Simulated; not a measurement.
# K2Zn2Sb2, PBE: a self-consistent calculation at fixed positions

Program: an electronic-structure code (development build), plane waves with its own PAW datasets. The cell is strained, with displaced atoms. It was generated, and needn't be a real material.

## Input

Lengths are in Å, energies in eV and positions fractional. Keys for the starting density, mixing and convergence are left out.

```yaml
crystal:
  lattice:
    - [4.33257, -0.051552, 0.136324]
    - [-2.210931, 3.93289, -0.123876]
    - [0.315287, -0.148787, 11.149701]
  atoms:
    - { symbol: K, position: [0.968547, 0.009364, 0.030476] }
    - { symbol: K, position: [0.008537, 0.012226, 0.514225] }
    - { symbol: Zn, position: [0.336701, 0.622105, 0.705972] }
    - { symbol: Zn, position: [0.727465, 0.329756, 0.251365] }
    - { symbol: Sb, position: [0.403306, 0.716905, 0.260595] }
    - { symbol: Sb, position: [0.694003, 0.425442, 0.765476] }
kpoints:
  mp_grid: { grid: [5, 5, 2], shift: [0.0, 0.0, 0.5] }
magnetization:
  spin_polarized: false
scf:
  occupations: { method: fermi_dirac }
  lower_state_search: "off"
hamiltonian:
  pseudopotentials: { kind: paw }
  xc: pbe
basis:
  ecutwfc: 420
```

## Result

- Free energy: -22683.4971 eV per cell, -3780.5829 eV per atom (its zero depends on the PAW datasets)
- Energy extrapolated to zero smearing: -22683.4810 eV per cell
- Valence electrons: 72
- k-points at the start of the run: 25
- Spin: not polarised

Electrons near each atom are the smooth valence density's integral over a sphere (radii in Å: K 1.40, Zn 1.40, Sb 1.40). The spheres may overlap, only waves up to 11 Å⁻¹ are summed, and the values aren't ionic charges.

| Atom | Electrons |
|---|---|
| K 1 | 7.85 |
| K 2 | 7.85 |
| Zn 3 | 11.44 |
| Zn 4 | 11.37 |
| Sb 5 | 13.30 |
| Sb 6 | 13.30 |

Long-wave Fourier components of the smooth valence density, as the integral over the cell of the density times exp(-iG·r), in electrons:

| h k l | d, Å | Re | Im |
|---|---|---|---|
| 0 0 1 | 11.131 | -2.97 | -1.30 |
| 0 0 2 | 5.566 | -30.9 | -5.29 |
| 0 1 0 | 3.905 | -11.0 | 3.18 |
| 1 -1 0 | 3.821 | -3.09 | 4.46 |
| 1 0 0 | 3.749 | -6.62 | 5.99 |
| 0 1 -1 | 3.716 | 0.52 | 6.95 |
| 0 0 3 | 3.710 | 5.45 | 1.62 |
| 1 -1 1 | 3.688 | 6.39 | 5.03 |
| 0 1 1 | 3.655 | 1.46 | -12.3 |
| 1 0 1 | 3.595 | 2.84 | 5.85 |
| 1 -1 -1 | 3.543 | -5.07 | -10.3 |
| 1 0 -1 | 3.513 | -0.27 | 3.78 |
| 1 -1 2 | 3.250 | 29.4 | -2.77 |
| 0 1 -2 | 3.237 | 27.3 | -1.58 |

This state isn't known to be the ground state.
